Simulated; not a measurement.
# Li4Te2O6, a composed functional: a self-consistent calculation at fixed positions

Program: an electronic-structure code (development build), plane waves with its own PAW datasets. The cell is disordered. It was generated, and needn't be a real material.

## Input

Lengths are in Å, energies in eV and positions fractional. Keys for the starting density, mixing and convergence are left out.

```yaml
crystal:
  lattice:
    - [6.617013, -0.976606, 1.061172]
    - [-0.568661, 6.878837, -1.359396]
    - [-0.101965, 2.133315, 7.932558]
  atoms:
    - { symbol: Li, position: [0.705989, 0.166021, 0.887995] }
    - { symbol: Li, position: [0.974733, 0.335243, 0.484245] }
    - { symbol: Li, position: [0.838096, 0.787146, 0.552394] }
    - { symbol: Li, position: [0.459301, 0.569922, 0.243976] }
    - { symbol: Te, position: [0.236284, 0.458711, 0.863446] }
    - { symbol: Te, position: [0.370718, 0.935575, 0.594351] }
    - { symbol: O, position: [0.951891, 0.817983, 0.183273] }
    - { symbol: O, position: [0.858151, 0.448324, 0.145003] }
    - { symbol: O, position: [0.282967, 0.108356, 0.24965] }
    - { symbol: O, position: [0.538724, 0.388108, 0.57183] }
    - { symbol: O, position: [0.0044, 0.899993, 0.873742] }
    - { symbol: O, position: [0.30722, 0.860811, 0.02484] }
kpoints:
  mp_grid: { grid: [3, 3, 3], shift: [0.0, 0.5, 0.0] }
magnetization:
  spin_polarized: false
scf:
  occupations: { method: fermi_dirac }
  lower_state_search: "off"
hamiltonian:
  pseudopotentials: { kind: paw }
  xc: { exchange: b88, correlation: lyp }
basis:
  ecutwfc: 420
```

## Result

- Free energy: -18206.3428 eV per cell, -1517.1952 eV per atom (its zero depends on the PAW datasets)
- Energy extrapolated to zero smearing: -18206.0169 eV per cell
- Valence electrons: 80
- k-points at the start of the run: 14
- Spin: not polarised

Electrons near each atom are the smooth valence density's integral over a sphere (radii in Å: Li 1.40, Te 1.40, O 0.95). The spheres may overlap, only waves up to 11 Å⁻¹ are summed, and the values aren't ionic charges.

| Atom | Electrons |
|---|---|
| Li 1 | 2.08 |
| Li 2 | 2.08 |
| Li 3 | 2.11 |
| Li 4 | 2.07 |
| Te 5 | 13.70 |
| Te 6 | 13.74 |
| O 7 | 5.10 |
| O 8 | 5.19 |
| O 9 | 5.16 |
| O 10 | 5.25 |
| O 11 | 5.16 |
| O 12 | 5.13 |

Long-wave Fourier components of the smooth valence density, as its integral over the cell times exp(-iG·r), in electrons:

| h k l | d, Å | Re | Im |
|---|---|---|---|
| 0 0 1 | 8.134 | 5.29 | 8.83 |
| 0 1 0 | 6.779 | 3.02 | 4.94 |
| 1 0 0 | 6.507 | -1.83 | -23.5 |
| 0 1 1 | 5.476 | -8.28 | 1.26 |
| 1 -1 0 | 5.453 | -5.54 | -11.4 |
| 1 0 1 | 5.417 | 26.8 | -11.2 |
| 0 1 -1 | 4.974 | -8.69 | 4.06 |
| 1 0 -1 | 4.801 | 4.85 | 2.53 |
| 1 -1 1 | 4.582 | -9.25 | 4.39 |
| 1 -1 -1 | 4.478 | 14.2 | 11.6 |
| 1 1 0 | 4.184 | -0.51 | -1.73 |
| 0 0 2 | 4.067 | 2.51 | -7.72 |
| 1 1 1 | 3.951 | -6.01 | 14.8 |
| 1 0 2 | 3.657 | 0.41 | 10.3 |

This state isn't known to be the ground state.
